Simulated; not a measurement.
# RbP, PBE: a self-consistent calculation at fixed positions

Program: an electronic-structure code (development build), plane waves with its own PAW datasets. The cell is a known structure type with other elements put in, at an estimated volume. It was generated, and needn't be a real material.

## Input

Lengths are in Å, energies in eV and positions fractional. Keys for the starting density, mixing and convergence are left out.

```yaml
crystal:
  lattice:
    - [0.0, 3.148692, 3.148692]
    - [3.148692, 0.0, 3.148692]
    - [3.148692, 3.148692, 0.0]
  atoms:
    - { symbol: Rb, position: [0.0, 0.0, 0.0] }
    - { symbol: P, position: [0.5, 0.5, 0.5] }
kpoints:
  mp_grid: { grid: [5, 5, 5], shift: [0.0, 0.0, 0.0] }
magnetization:
  spin_polarized: false
scf:
  occupations: { method: fermi_dirac, width: 0.089 }
  lower_state_search: "off"
hamiltonian:
  pseudopotentials: { kind: paw }
  xc: pbe
basis:
  ecutwfc: 420
```

## Result

- Free energy: -4021.1325 eV per cell, -2010.5662 eV per atom (its zero depends on the PAW datasets)
- Energy extrapolated to zero smearing: -4021.0602 eV per cell
- Valence electrons: 14
- k-points at the start of the run: 10
- Spin: not polarised

Electrons near each atom are the smooth valence density's integral over a sphere (radii in Å: Rb 1.40, P 1.39). The spheres may overlap, only waves up to 11 Å⁻¹ are summed, and the values aren't ionic charges.

| Atom | Electrons |
|---|---|
| Rb 1 | 7.54 |
| P 2 | 4.06 |

Long-wave Fourier components of the smooth valence density, as its integral over the cell times exp(-iG·r), in electrons:

| h k l | d, Å | Re | Im |
|---|---|---|---|
| 0 0 1 | 3.636 | 2.67 | 0.00 |
| 0 1 0 | 3.636 | 2.67 | 0.00 |
| 1 0 0 | 3.636 | 2.67 | 0.00 |
| 1 1 1 | 3.636 | 2.67 | 0.00 |
| 0 1 1 | 3.149 | 6.35 | 0.00 |
| 1 0 1 | 3.149 | 6.35 | 0.00 |
| 1 1 0 | 3.149 | 6.35 | 0.00 |
| 0 1 -1 | 2.227 | 3.07 | 0.00 |
| 1 0 -1 | 2.227 | 3.07 | 0.00 |
| 1 1 2 | 2.227 | 3.07 | 0.00 |
| 1 2 1 | 2.227 | 3.07 | 0.00 |
| 1 -1 0 | 2.227 | 3.07 | 0.00 |
| 2 1 1 | 2.227 | 3.07 | 0.00 |
| 0 1 2 | 1.899 | 1.38 | 0.00 |

This state isn't known to be the ground state.
